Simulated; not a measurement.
# RuSe2, a composed functional: a self-consistent calculation at fixed positions

Program: an electronic-structure code (development build), plane waves with its own PAW datasets. The cell is a known structure type with other elements put in, at an estimated volume. It was generated, and needn't be a real material.

## Input

Lengths are in Å, energies in eV and positions fractional. Keys for the starting density, mixing and convergence are left out.

```yaml
crystal:
  lattice:
    - [3.66917766, 0.0, 0.0]
    - [-1.83458883, 3.17760207, 0.0]
    - [0.0, 0.0, 5.20753069]
  atoms:
    - { symbol: Ru, position: [0.0, 0.0, 0.0], spin: 2.0 }
    - { symbol: Se, position: [0.33333, 0.66667, 0.2492], spin: 0.0 }
    - { symbol: Se, position: [0.66667, 0.33333, 0.7508], spin: 0.0 }
kpoints:
  mp_grid: { grid: [6, 6, 4], shift: [0, 0, 0] }
magnetization:
  spin_polarized: true
scf:
  occupations: { method: methfessel_paxton, width: 0.2441 }
hamiltonian:
  pseudopotentials: { kind: paw }
  xc: { exchange: pbe, correlation: pbe, exx: { coeff: 0.376 } }
basis:
  ecutwfc: 420
```

## Result

- Free energy: -16822.9614 eV per cell, -5607.6538 eV per atom (its zero depends on the PAW datasets)
- Energy extrapolated to zero smearing: -16822.9635 eV per cell
- Valence electrons: 48
- k-points at the start of the run: 24
- Spin: collinear
- Total spin moment of the cell: about -0.1 μB

Electrons near each atom are the smooth valence density's integral over a sphere (radii in Å: Ru 1.40, Se 1.40). The spheres may overlap, only waves up to 11 Å⁻¹ are summed, and the values aren't ionic charges. The spin moments are the program's own, from other spheres that don't overlap.

| Atom | Electrons | Spin moment, μB |
|---|---|---|
| Ru 1 | 15.33 | -0.02 |
| Se 2 | 15.00 | -0.03 |
| Se 3 | 15.00 | -0.03 |

Long-wave Fourier components of the smooth valence density, as the integral over the cell of the density times exp(-iG·r), in electrons:

| h k l | d, Å | Re | Im |
|---|---|---|---|
| 0 0 1 | 5.207 | 13.5 | 0.00 |
| 0 1 0 | 3.178 | -1.05 | 0.00 |
| 1 0 0 | 3.178 | -1.05 | 0.00 |
| 1 -1 0 | 3.178 | -1.05 | 0.00 |
| 0 1 1 | 2.712 | 26.1 | 0.00 |
| 0 1 -1 | 2.712 | -8.82 | 0.00 |
| 1 0 1 | 2.712 | -8.82 | 0.00 |
| 1 0 -1 | 2.712 | 26.1 | 0.00 |
| 1 -1 1 | 2.712 | 26.1 | 0.00 |
| 1 -1 -1 | 2.712 | -8.82 | 0.00 |
| 0 0 2 | 2.604 | -11.2 | 0.00 |
| 0 1 2 | 2.014 | 13.7 | 0.00 |
| 0 1 -2 | 2.014 | 13.5 | 0.00 |
| 1 0 2 | 2.014 | 13.5 | 0.00 |

A later search on this cell and these settings reached a state 152 meV per atom lower, so the state above isn't the ground state.
